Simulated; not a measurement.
# SeO2Gd2, r2SCAN0: a self-consistent calculation at fixed positions

Program: an electronic-structure code (development build), plane waves with its own PAW datasets. The cell is strained, with displaced atoms. It was generated, and needn't be a real material.

## Input

Lengths are in Å, energies in eV and positions fractional. Keys for the starting density, mixing and convergence are left out.

```yaml
crystal:
  lattice:
    - [3.833682, 0.036916, -0.021644]
    - [-1.884871, 3.505017, -0.009064]
    - [-0.038302, -0.040635, 6.866267]
  atoms:
    - { symbol: Se, position: [0.976457, 0.987338, 0.017971], spin: 0.0 }
    - { symbol: O, position: [0.289032, 0.60621, 0.608131], spin: 0.0 }
    - { symbol: O, position: [0.637285, 0.327867, 0.37809], spin: 0.0 }
    - { symbol: Gd, position: [0.342521, 0.686711, 0.303765], spin: 7.0 }
    - { symbol: Gd, position: [0.678778, 0.335509, 0.713932], spin: -7.0 }
kpoints:
  mp_grid: { grid: [3, 3, 2], shift: [0, 0, 0] }
magnetization:
  spin_polarized: true
scf:
  occupations: { method: fermi_dirac }
hamiltonian:
  pseudopotentials: { kind: paw }
  xc: r2scan0
basis:
  ecutwfc: 500
```

## Result

The hybrid ran on the mesh above. Its free energy and density were then corrected to a 5×5×3 mesh, by adding the change that an r2SCAN run showed between the two meshes.

- Free energy: -25313.3329 eV per cell, -5062.6666 eV per atom (its zero depends on the PAW datasets)
- Valence electrons: 64
- k-points at the start of the run: 10
- Spin: collinear
- Total spin moment of the cell: about 0.0 μB

Electrons near each atom are the smooth valence density's integral over a sphere (radii in Å: Se 1.40, O 0.95, Gd 1.40). The spheres may overlap, only waves up to 11 Å⁻¹ are summed, and the values aren't ionic charges. The spin moments are the program's own, from other spheres that don't overlap.

| Atom | Electrons | Spin moment, μB |
|---|---|---|
| Se 1 | 15.21 | 0.01 |
| O 2 | 5.81 | 0.02 |
| O 3 | 5.77 | -0.02 |
| Gd 4 | 15.79 | 6.83 |
| Gd 5 | 15.65 | -6.88 |

Long-wave Fourier components of the smooth valence density, as its integral over the cell times exp(-iG·r), in electrons:

| h k l | d, Å | Re | Im |
|---|---|---|---|
| 0 0 1 | 6.866 | -2.60 | -1.62 |
| 0 1 0 | 3.523 | -4.91 | 0.36 |
| 0 0 2 | 3.433 | -6.45 | -0.35 |
| 1 0 0 | 3.394 | -4.04 | 1.41 |
| 1 -1 0 | 3.341 | -4.76 | 0.69 |
| 0 1 -1 | 3.149 | 4.65 | 3.96 |
| 0 1 1 | 3.120 | 32.0 | -3.03 |
| 1 0 -1 | 3.061 | 29.1 | 2.21 |
| 1 0 1 | 3.024 | 4.89 | 4.58 |
| 1 -1 -1 | 3.009 | 5.81 | 1.03 |
| 1 -1 1 | 2.999 | 27.8 | -1.69 |
| 0 1 -2 | 2.473 | 17.2 | 2.61 |
| 0 1 2 | 2.445 | 12.7 | 0.47 |
| 1 0 -2 | 2.432 | 14.1 | 4.29 |

This state isn't known to be the ground state.
